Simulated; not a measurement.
# Eu4S7Si2, r2SCAN: a self-consistent calculation at fixed positions

Program: an electronic-structure code (development build), plane waves with its own PAW datasets. The cell is a crystal's, with a point defect. It was generated, and needn't be a real material.

## Input

Lengths are in Å, energies in eV and positions fractional. Keys for the starting density, mixing and convergence are left out.

```yaml
crystal:
  lattice:
    - [6.65778, 0.000413, -0.003919]
    - [0.000418, 6.73117, 0.00114]
    - [-2.660251, 0.001183, 7.991588]
  atoms:
    - { symbol: Eu, position: [0.792484, 0.257485, 0.435685] }
    - { symbol: Eu, position: [0.234446, 0.748158, 0.545218] }
    - { symbol: S, position: [0.011922, 0.47376, 0.795409] }
    - { symbol: S, position: [0.97872, 0.942637, 0.735689] }
    - { symbol: S, position: [0.017638, 0.502711, 0.230389] }
    - { symbol: S, position: [0.396317, 0.233518, 0.114555] }
    - { symbol: S, position: [0.54414, 0.753738, 0.868651] }
    - { symbol: Eu, position: [0.763665, 0.262407, 0.933844] }
    - { symbol: Eu, position: [0.276718, 0.757667, 0.089456] }
    - { symbol: S, position: [0.392149, 0.244799, 0.567913] }
    - { symbol: S, position: [0.641433, 0.729376, 0.456546] }
    - { symbol: Si, position: [0.209089, 0.253167, 0.304511] }
    - { symbol: Si, position: [0.763323, 0.738951, 0.702979] }
kpoints:
  mp_grid: { grid: [3, 3, 3], shift: [0.0, 0.5, 0.0] }
magnetization:
  spin_polarized: false
scf:
  occupations: { method: fermi_dirac, width: 0.0226 }
hamiltonian:
  pseudopotentials: { kind: paw }
  xc: r2scan
basis:
  ecutwfc: 500
```

## Result

- Free energy: -42726.6821 eV per cell, -3286.6679 eV per atom (its zero depends on the PAW datasets)
- Energy extrapolated to zero smearing: -42726.6352 eV per cell
- Valence electrons: 118
- k-points at the start of the run: 14
- Spin: not polarised

Electrons near each atom are the smooth valence density's integral over a sphere (radii in Å: Eu 1.40, S 1.32, Si 1.40). The spheres may overlap, only waves up to 11 Å⁻¹ are summed, and the values aren't ionic charges.

| Atom | Electrons |
|---|---|
| Eu 1 | 14.67 |
| Eu 2 | 14.71 |
| S 3 | 5.35 |
| S 4 | 5.62 |
| S 5 | 5.53 |
| S 6 | 5.29 |
| S 7 | 5.34 |
| Eu 8 | 14.71 |
| Eu 9 | 14.69 |
| S 10 | 5.36 |
| S 11 | 5.55 |
| Si 12 | 3.67 |
| Si 13 | 4.24 |

Long-wave Fourier components of the smooth valence density, as its integral over the cell times exp(-iG·r), in electrons:

| h k l | d, Å | Re | Im |
|---|---|---|---|
| 0 0 1 | 7.990 | -4.56 | 2.73 |
| 0 1 0 | 6.731 | -6.83 | 0.97 |
| 1 0 0 | 6.316 | 4.15 | -1.55 |
| 1 0 -1 | 5.956 | 6.48 | -3.54 |
| 0 1 1 | 5.149 | -6.43 | 1.48 |
| 0 1 -1 | 5.147 | 4.34 | -5.94 |
| 1 1 0 | 4.606 | 30.8 | -6.66 |
| 1 -1 0 | 4.605 | -41.1 | 3.34 |
| 1 -1 -1 | 4.460 | -5.42 | -5.42 |
| 1 1 -1 | 4.460 | 1.51 | -3.92 |
| 1 0 1 | 4.332 | -12.0 | 2.61 |
| 1 0 -2 | 3.995 | 25.7 | -3.76 |
| 0 0 2 | 3.995 | 23.5 | -0.03 |
| 1 1 1 | 3.644 | -1.25 | -0.92 |

This state isn't known to be the ground state.
